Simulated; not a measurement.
# Mn3ZnN, ωPBEh: a self-consistent calculation at fixed positions

Program: an electronic-structure code (development build), plane waves with its own PAW datasets. The cell is strained, with displaced atoms. It was generated, and needn't be a real material.

## Input

Lengths are in Å, energies in eV and positions fractional. Keys for the starting density, mixing and convergence are left out.

```yaml
crystal:
  lattice:
    - [4.015156, -0.004779, -0.007474]
    - [-0.004779, 4.01858, -1.5e-05]
    - [-0.007474, -1.5e-05, 3.967151]
  atoms:
    - { symbol: Mn, position: [0.001344, 0.50289, 0.477558], spin: 4.5 }
    - { symbol: Mn, position: [0.490519, 0.011494, 0.491417], spin: 4.5 }
    - { symbol: Mn, position: [0.516261, 0.418495, 0.070997], spin: 4.5 }
    - { symbol: Zn, position: [0.074243, 0.006392, 0.972423] }
    - { symbol: "N", position: [0.487692, 0.525668, 0.55229] }
kpoints:
  mp_grid: { grid: [5, 5, 5], shift: [0, 0, 0] }
magnetization:
  spin_polarized: true
scf:
  occupations: { method: fermi_dirac }
hamiltonian:
  pseudopotentials: { kind: paw }
  xc: wpbeh
basis:
  ecutwfc: 420
```

## Result

- Free energy: -15399.1471 eV per cell, -3079.8294 eV per atom (its zero depends on the PAW datasets)
- Energy extrapolated to zero smearing: -15399.1234 eV per cell
- Valence electrons: 62
- k-points at the start of the run: 63
- Spin: collinear
- Total spin moment of the cell: about 3.6 μB

Electrons near each atom are the smooth valence density's integral over a sphere (radii in Å: Mn 1.40, Zn 1.40, N 1.02). The spheres may overlap, only waves up to 11 Å⁻¹ are summed, and the values aren't ionic charges. The spin moments are the program's own, from other spheres that don't overlap.

| Atom | Electrons | Spin moment, μB |
|---|---|---|
| Mn 1 | 14.54 | 3.49 |
| Mn 2 | 14.73 | 3.35 |
| Mn 3 | 14.75 | -3.41 |
| Zn 4 | 11.42 | -0.06 |
| N 5 | 5.10 | -0.05 |

Long-wave Fourier components of the smooth valence density, as its integral over the cell times exp(-iG·r), in electrons:

| h k l | d, Å | Re | Im |
|---|---|---|---|
| 0 1 0 | 4.019 | -4.71 | -6.29 |
| 1 0 0 | 4.015 | -7.24 | -4.29 |
| 0 0 1 | 3.967 | -7.19 | -4.55 |
| 1 -1 0 | 2.844 | -1.14 | -9.83 |
| 1 1 0 | 2.837 | -0.47 | 0.11 |
| 1 0 -1 | 2.827 | 0.25 | -5.42 |
| 0 1 -1 | 2.823 | 5.45 | -9.70 |
| 0 1 1 | 2.823 | 0.90 | 0.28 |
| 1 0 1 | 2.817 | 2.48 | 1.84 |
| 1 -1 -1 | 2.314 | 29.2 | -7.34 |
| 1 1 -1 | 2.311 | 25.5 | -0.66 |
| 1 -1 1 | 2.308 | 25.3 | -6.14 |
| 1 1 1 | 2.305 | 29.9 | -0.27 |
| 0 2 0 | 2.009 | 27.4 | 3.89 |

This state isn't known to be the ground state.
